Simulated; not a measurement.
# PbTiO3, B3LYP: a self-consistent calculation at fixed positions

Program: an electronic-structure code (development build), plane waves with its own PAW datasets. The cell matches entry 2107521 of the Crystallography Open Database, at 0.999 times its volume per atom.

## Input

Lengths are in Å, energies in eV and positions fractional. Keys for the starting density, mixing and convergence are left out.

```yaml
crystal:
  lattice:
    - [3.89786671, 0.0, 0.0]
    - [0.0, 3.89786671, 0.0]
    - [0.0, 0.0, 4.14848099]
  atoms:
    - { symbol: Pb, position: [0.0, 0.0, 0.0] }
    - { symbol: Ti, position: [0.5, 0.5, 0.5382], spin: 1.0 }
    - { symbol: O, position: [0.5, 0.5, 0.113] }
    - { symbol: O, position: [0.5, 0.0, 0.615] }
    - { symbol: O, position: [0.0, 0.5, 0.615] }
kpoints:
  mp_grid: { grid: [3, 3, 3], shift: [0, 0, 0] }
magnetization:
  spin_polarized: true
scf:
  occupations: { method: fermi_dirac, width: 0.0107 }
hamiltonian:
  pseudopotentials: { kind: paw }
  xc: b3lyp
basis:
  ecutwfc: 420
```

## Result

The hybrid ran on the mesh above. Its free energy and density were then corrected to a 5×5×4 mesh, by adding the change that a BLYP run showed between the two meshes.

- Free energy: -16139.3682 eV per cell, -3227.8736 eV per atom (its zero depends on the PAW datasets)
- Valence electrons: 44
- k-points at the start of the run: 6
- Spin: collinear, with every site's spin moment under 0.01 μB

Electrons near each atom are the smooth valence density's integral over a sphere (radii in Å: Pb 1.40, Ti 1.40, O 0.95). The spheres may overlap, only waves up to 11 Å⁻¹ are summed, and the values aren't ionic charges.

| Atom | Electrons |
|---|---|
| Pb 1 | 11.82 |
| Ti 2 | 11.99 |
| O 3 | 5.75 |
| O 4 | 5.77 |
| O 5 | 5.77 |

Long-wave Fourier components of the smooth valence density, as its integral over the cell times exp(-iG·r), in electrons:

| h k l | d, Å | Re | Im |
|---|---|---|---|
| 0 0 1 | 4.149 | -2.77 | 5.53 |
| 0 1 0 | 3.898 | -4.32 | 0.00 |
| 1 0 0 | 3.898 | -4.32 | 0.00 |
| 0 1 1 | 2.841 | 10.4 | 1.22 |
| 0 1 -1 | 2.841 | 10.4 | -1.22 |
| 1 0 1 | 2.841 | 10.4 | 1.22 |
| 1 0 -1 | 2.841 | 10.4 | -1.22 |
| 1 1 0 | 2.756 | 9.14 | 0.00 |
| 1 -1 0 | 2.756 | 9.14 | 0.00 |
| 1 1 1 | 2.296 | 8.16 | -5.91 |
| 1 1 -1 | 2.296 | 8.16 | 5.91 |
| 1 -1 1 | 2.296 | 8.16 | -5.91 |
| 1 -1 -1 | 2.296 | 8.16 | 5.91 |
| 0 0 2 | 2.074 | 10.2 | -11.9 |

This state isn't known to be the ground state. A hybrid can settle in a wrong state on a partly filled d or f shell, so these values are doubtful.
